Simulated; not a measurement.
# F6TlCs3, PBEsol: a self-consistent calculation at fixed positions

Program: an electronic-structure code (development build), plane waves with its own PAW datasets. The cell is strained, with displaced atoms. It was generated, and needn't be a real material.

## Input

Lengths are in Å, energies in eV and positions fractional. Keys for the starting density, mixing and convergence are left out.

```yaml
crystal:
  lattice:
    - [0.045977, 7.064691, -0.050421]
    - [6.984853, 0.045977, -0.079201]
    - [3.571638, 3.591126, -4.933952]
  atoms:
    - { symbol: F, position: [0.022847, 0.330042, 0.942351] }
    - { symbol: F, position: [0.258617, 0.945402, 0.060276] }
    - { symbol: F, position: [0.014918, 0.789534, 0.937852] }
    - { symbol: F, position: [0.702924, 0.99192, 0.033945] }
    - { symbol: Tl, position: [0.97153, 0.005192, 0.996167] }
    - { symbol: F, position: [0.208947, 0.255589, 0.571012] }
    - { symbol: F, position: [0.76124, 0.801829, 0.398973] }
    - { symbol: Cs, position: [0.496591, 0.523412, 0.972021] }
    - { symbol: Cs, position: [0.771713, 0.273627, 0.478636] }
    - { symbol: Cs, position: [0.250688, 0.774009, 0.501004] }
kpoints:
  mp_grid: { grid: [3, 3, 4], shift: [0.5, 0.5, 0.5] }
magnetization:
  spin_polarized: false
scf:
  occupations: { method: gaussian, width: 0.2543 }
  lower_state_search: "off"
hamiltonian:
  pseudopotentials: { kind: paw }
  xc: pbesol
total_charge: -2
basis:
  ecutwfc: 420
```

## Result

- Free energy: -32842.2103 eV per cell, -3284.2210 eV per atom (its zero depends on the PAW datasets)
- Energy extrapolated to zero smearing: -32842.1438 eV per cell
- Valence electrons: 84
- k-points at the start of the run: 18
- Spin: not polarised

Electrons near each atom are the smooth valence density's integral over a sphere (radii in Å: F 0.96, Tl 1.40, Cs 1.40). The spheres may overlap, only waves up to 11 Å⁻¹ are summed, and the values aren't ionic charges.

| Atom | Electrons |
|---|---|
| F 1 | 6.72 |
| F 2 | 6.68 |
| F 3 | 6.92 |
| F 4 | 6.90 |
| Tl 5 | 12.91 |
| F 6 | 6.71 |
| F 7 | 6.76 |
| Cs 8 | 6.74 |
| Cs 9 | 6.73 |
| Cs 10 | 6.79 |

Long-wave Fourier components of the smooth valence density, as its integral over the cell times exp(-iG·r), in electrons:

| h k l | d, Å | Re | Im |
|---|---|---|---|
| 1 0 1 | 5.756 | 18.4 | 5.79 |
| 0 1 1 | 5.737 | 19.7 | -2.07 |
| 1 0 0 | 5.679 | 17.9 | -0.15 |
| 0 1 0 | 5.614 | 17.5 | 3.41 |
| 1 1 1 | 4.998 | 13.1 | 3.90 |
| 1 -1 0 | 4.934 | 11.0 | 5.59 |
| 0 0 1 | 4.868 | 17.4 | 0.44 |
| 1 1 2 | 3.534 | 6.76 | 0.78 |
| 2 0 1 | 3.532 | 31.2 | 8.65 |
| 0 2 1 | 3.491 | 31.3 | -0.34 |
| 1 -1 -1 | 3.476 | 5.23 | -0.72 |
| 1 -1 1 | 3.455 | 3.98 | 1.58 |
| 1 1 0 | 3.442 | 5.78 | 0.61 |
| 2 1 2 | 3.033 | -2.78 | 4.25 |

This state isn't known to be the ground state.
